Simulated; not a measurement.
# YSi2Pt2, PBE: a self-consistent calculation at fixed positions

Program: an electronic-structure code (development build), plane waves with its own PAW datasets. The cell matches entry 1538208 of the Crystallography Open Database, at 0.992 times its volume per atom.

## Input

Lengths are in Å, energies in eV and positions fractional. Keys for the starting density, mixing and convergence are left out.

```yaml
crystal:
  lattice:
    - [0.0, 4.148277, 0.0]
    - [4.148277, 0.0, 0.0]
    - [2.074139, 2.074139, -4.892207]
  atoms:
    - { symbol: "Y", position: [0.0, 0.0, 0.0] }
    - { symbol: Si, position: [0.375, 0.375, 0.25] }
    - { symbol: Si, position: [0.625, 0.625, 0.75] }
    - { symbol: Pt, position: [0.75, 0.25, 0.5] }
    - { symbol: Pt, position: [0.25, 0.75, 0.5] }
kpoints:
  mp_grid: { grid: [5, 5, 4], shift: [0.0, 0.0, 0.0] }
magnetization:
  spin_polarized: false
scf:
  occupations: { method: fermi_dirac }
  lower_state_search: "off"
hamiltonian:
  pseudopotentials: { kind: paw }
  xc: pbe
basis:
  ecutwfc: 420
```

## Result

- Free energy: -30171.3477 eV per cell, -6034.2695 eV per atom (its zero depends on the PAW datasets)
- Energy extrapolated to zero smearing: -30171.3074 eV per cell
- Valence electrons: 55
- k-points at the start of the run: 33
- Spin: not polarised

Electrons near each atom are the smooth valence density's integral over a sphere (radii in Å: Y 1.40, Si 1.40, Pt 1.40). The spheres may overlap, only waves up to 11 Å⁻¹ are summed, and the values aren't ionic charges.

| Atom | Electrons |
|---|---|
| Y 1 | 8.86 |
| Si 2 | 3.94 |
| Si 3 | 3.94 |
| Pt 4 | 17.33 |
| Pt 5 | 17.33 |

Long-wave Fourier components of the smooth valence density, as its integral over the cell times exp(-iG·r), in electrons:

| h k l | d, Å | Re | Im |
|---|---|---|---|
| 0 0 1 | 4.892 | -21.4 | 0.00 |
| 0 1 0 | 3.819 | 4.05 | 0.00 |
| 0 1 1 | 3.819 | 4.05 | 0.00 |
| 1 0 0 | 3.819 | 4.05 | 0.00 |
| 1 0 1 | 3.819 | 4.05 | 0.00 |
| 1 1 1 | 2.933 | -14.2 | 0.00 |
| 1 -1 0 | 2.933 | -14.2 | 0.00 |
| 0 1 -1 | 2.564 | 5.09 | 0.00 |
| 1 0 -1 | 2.564 | 5.09 | 0.00 |
| 0 1 2 | 2.564 | 5.09 | 0.00 |
| 1 0 2 | 2.564 | 5.09 | 0.00 |
| 1 1 0 | 2.516 | 22.1 | 0.00 |
| 1 1 2 | 2.516 | 22.1 | 0.00 |
| 1 -1 1 | 2.516 | 22.1 | 0.00 |

This state isn't known to be the ground state.
